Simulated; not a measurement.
# Eu2As2Mn2F2, a composed functional: a self-consistent calculation at fixed positions

Program: an electronic-structure code (development build), plane waves with its own PAW datasets. The cell is strained, with displaced atoms. It was generated, and needn't be a real material.

## Input

Lengths are in Å, energies in eV and positions fractional. Keys for the starting density, mixing and convergence are left out.

```yaml
crystal:
  lattice:
    - [4.134736, -0.105156, -0.057311]
    - [-0.105156, 4.139239, -0.065213]
    - [-0.126289, -0.143703, 9.353464]
  atoms:
    - { symbol: Eu, position: [0.502511, 0.003426, 0.340985] }
    - { symbol: Eu, position: [0.992322, 0.509544, 0.657186] }
    - { symbol: As, position: [0.0107, 0.499388, 0.161841] }
    - { symbol: As, position: [0.501397, 0.002339, 0.835364] }
    - { symbol: Mn, position: [0.982344, 0.979377, 0.993658] }
    - { symbol: Mn, position: [0.503471, 0.487058, 0.000154] }
    - { symbol: F, position: [0.518745, 0.495717, 0.494847] }
    - { symbol: F, position: [0.999153, 0.990077, 0.497219] }
kpoints:
  mp_grid: { grid: [4, 4, 2], shift: [0.5, 0.5, 0.0] }
magnetization:
  spin_polarized: false
scf:
  occupations: { method: fermi_dirac }
  lower_state_search: "off"
hamiltonian:
  pseudopotentials: { kind: paw }
  xc:
    exchange: { pbe: { weight: 1.0, kappa: 0.63, mu: 0.1656 } }
    correlation: pbesol
total_charge: 1
basis:
  ecutwfc: 420
```

## Result

- Free energy: -36469.0170 eV per cell, -4558.6271 eV per atom (its zero depends on the PAW datasets)
- Energy extrapolated to zero smearing: -36467.9781 eV per cell
- Valence electrons: 107
- k-points at the start of the run: 16
- Spin: not polarised

Electrons near each atom are the smooth valence density's integral over a sphere (radii in Å: Eu 1.40, As 1.40, Mn 1.40, F 0.96). The spheres may overlap, only waves up to 11 Å⁻¹ are summed, and the values aren't ionic charges.

| Atom | Electrons |
|---|---|
| Eu 1 | 14.55 |
| Eu 2 | 14.54 |
| As 3 | 14.04 |
| As 4 | 14.07 |
| Mn 5 | 14.25 |
| Mn 6 | 14.25 |
| F 7 | 6.67 |
| F 8 | 6.67 |

Long-wave Fourier components of the smooth valence density, as its integral over the cell times exp(-iG·r), in electrons:

| h k l | d, Å | Re | Im |
|---|---|---|---|
| 0 0 1 | 9.347 | 12.8 | 0.25 |
| 0 0 2 | 4.674 | 16.0 | 1.30 |
| 0 1 0 | 4.134 | -0.05 | 1.07 |
| 1 0 0 | 4.130 | -0.07 | 2.45 |
| 0 1 -1 | 3.826 | 0.61 | -1.02 |
| 1 0 -1 | 3.818 | 1.02 | -0.10 |
| 1 0 1 | 3.738 | -1.15 | 0.17 |
| 0 1 1 | 3.736 | -0.87 | 1.05 |
| 0 1 -2 | 3.147 | -1.36 | -36.7 |
| 1 0 -2 | 3.139 | 1.04 | 38.0 |
| 0 0 3 | 3.116 | 8.97 | 0.19 |
| 1 0 2 | 3.052 | -0.05 | -33.0 |
| 0 1 2 | 3.048 | 0.11 | 37.1 |
| 1 -1 0 | 3.000 | -7.77 | -2.82 |

This state isn't known to be the ground state.
